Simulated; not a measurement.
# N4P2Li2, PBE: a self-consistent calculation at fixed positions

Program: an electronic-structure code (development build), plane waves with its own PAW datasets. The cell is disordered. It was generated, and needn't be a real material.

## Input

Lengths are in Å, energies in eV and positions fractional. Keys for the starting density, mixing and convergence are left out.

```yaml
crystal:
  lattice:
    - [4.297457, -0.033078, -0.702945]
    - [-0.538176, 3.710493, -0.011325]
    - [0.01316, -0.773446, 4.886476]
  atoms:
    - { symbol: "N", position: [0.348344, 0.163275, 0.721608] }
    - { symbol: "N", position: [0.960583, 0.827342, 0.442491] }
    - { symbol: "N", position: [0.532618, 0.000184, 0.017308] }
    - { symbol: "N", position: [0.195065, 0.550786, 0.620856] }
    - { symbol: P, position: [0.091834, 0.122162, 0.154344] }
    - { symbol: P, position: [0.372587, 0.695344, 0.287834] }
    - { symbol: Li, position: [0.770348, 0.530031, 0.968326] }
    - { symbol: Li, position: [0.707669, 0.284913, 0.447365] }
kpoints:
  mp_grid: { grid: [4, 5, 4], shift: [0.0, 0.5, 0.5] }
magnetization:
  spin_polarized: false
scf:
  occupations: { method: fermi_dirac }
  lower_state_search: "off"
hamiltonian:
  pseudopotentials: { kind: paw }
  xc: pbe
basis:
  ecutwfc: 420
```

## Result

- Free energy: -3445.3705 eV per cell, -430.6713 eV per atom (its zero depends on the PAW datasets)
- Energy extrapolated to zero smearing: -3445.3022 eV per cell
- Valence electrons: 36
- k-points at the start of the run: 40
- Spin: not polarised

Electrons near each atom are the smooth valence density's integral over a sphere (radii in Å: N 1.02, P 1.39, Li 1.40). The spheres may overlap, only waves up to 11 Å⁻¹ are summed, and the values aren't ionic charges.

| Atom | Electrons |
|---|---|
| N 1 | 4.51 |
| N 2 | 4.65 |
| N 3 | 4.65 |
| N 4 | 4.60 |
| P 5 | 4.84 |
| P 6 | 5.02 |
| Li 7 | 3.25 |
| Li 8 | 3.49 |

Long-wave Fourier components of the smooth valence density, as the integral over the cell of the density times exp(-iG·r), in electrons:

| h k l | d, Å | Re | Im |
|---|---|---|---|
| 0 0 1 | 4.802 | -2.40 | -1.05 |
| 1 0 0 | 4.233 | -0.90 | -4.52 |
| 0 1 0 | 3.643 | 2.37 | 0.26 |
| 1 0 -1 | 3.511 | -8.63 | 4.58 |
| 0 1 -1 | 3.203 | 0.29 | 0.00 |
| 1 -1 0 | 3.042 | -2.35 | -2.96 |
| 1 0 1 | 2.921 | -1.31 | 0.76 |
| 0 1 1 | 2.674 | 5.16 | -3.17 |
| 1 -1 1 | 2.597 | 0.31 | -0.02 |
| 1 1 0 | 2.547 | -2.52 | 3.34 |
| 1 -1 -1 | 2.543 | -2.64 | 0.73 |
| 1 1 -1 | 2.514 | -2.86 | -1.68 |
| 0 0 2 | 2.401 | 3.91 | -1.18 |
| 1 0 -2 | 2.275 | 5.79 | 5.19 |

This state isn't known to be the ground state.
